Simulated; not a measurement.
# Dy2B2N2, r2SCAN +U: a self-consistent calculation at fixed positions

Program: an electronic-structure code (development build), plane waves with its own PAW datasets. The cell is a known structure type with other elements put in, at an estimated volume. It was generated, and needn't be a real material.

## Input

Lengths are in Å, energies in eV and positions fractional. Keys for the starting density, mixing and convergence are left out.

```yaml
crystal:
  lattice:
    - [3.67552702, 0.0, 0.0]
    - [1.83776301, -6.06280897, 0.0]
    - [0.0, 0.0, -3.40927659]
  atoms:
    - { symbol: Dy, position: [0.1386, 0.7228, 0.75], spin: 5.0 }
    - { symbol: Dy, position: [0.8614, 0.2772, 0.25], spin: -5.0 }
    - { symbol: B, position: [0.4624, 0.0752, 0.75], spin: 0.0 }
    - { symbol: B, position: [0.5376, 0.9248, 0.25], spin: 0.0 }
    - { symbol: "N", position: [0.3357, 0.3286, 0.75], spin: 0.0 }
    - { symbol: "N", position: [0.6643, 0.6714, 0.25], spin: 0.0 }
kpoints:
  mp_grid: { grid: [5, 3, 5], shift: [0.0, 0.0, 0.0] }
magnetization:
  spin_polarized: true
scf:
  occupations: { method: tetrahedron }
hamiltonian:
  pseudopotentials: { kind: paw }
  xc: r2scan
  hubbard: { projectors: atomic, sites: [{ species: Dy, l: f, u_eff: 4.74 }] }
basis:
  ecutwfc: 500
```

## Result

- Free energy: -22326.4743 eV per cell, -3721.0790 eV per atom (its zero depends on the PAW datasets)
- Valence electrons: 56
- k-points at the start of the run: 24
- Spin: collinear
- Total spin moment of the cell: about 0.0 μB

Electrons near each atom are the smooth valence density's integral over a sphere (radii in Å: Dy 1.40, B 1.15, N 1.02). The spheres may overlap, only waves up to 11 Å⁻¹ are summed, and the values aren't ionic charges. The spin moments are the program's own, from other spheres that don't overlap.

| Atom | Electrons | Spin moment, μB |
|---|---|---|
| Dy 1 | 17.78 | 4.98 |
| Dy 2 | 17.78 | -4.98 |
| B 3 | 3.26 | 0.00 |
| B 4 | 3.26 | 0.00 |
| N 5 | 5.02 | 0.03 |
| N 6 | 5.02 | -0.03 |

Long-wave Fourier components of the smooth valence density, as its integral over the cell times exp(-iG·r), in electrons:

| h k l | d, Å | Re | Im |
|---|---|---|---|
| 0 1 0 | 6.063 | -5.85 | 0.00 |
| 1 0 0 | 3.518 | 10.6 | 0.00 |
| 1 1 0 | 3.518 | 10.6 | 0.00 |
| 0 2 0 | 3.031 | -25.6 | 0.00 |
| 0 1 1 | 2.972 | -17.3 | 0.00 |
| 0 1 -1 | 2.972 | 17.3 | 0.00 |
| 1 -1 0 | 2.719 | -15.4 | 0.00 |
| 1 2 0 | 2.719 | -15.4 | 0.00 |
| 1 0 1 | 2.448 | 21.5 | 0.00 |
| 1 0 -1 | 2.448 | -21.5 | 0.00 |
| 1 1 1 | 2.448 | -21.5 | 0.00 |
| 1 1 -1 | 2.448 | 21.5 | 0.00 |
| 0 2 1 | 2.265 | 3.37 | 0.00 |
| 0 2 -1 | 2.265 | -3.37 | 0.00 |

This state isn't known to be the ground state. An open f shell has many self-consistent states, and a run often ends in a higher one.
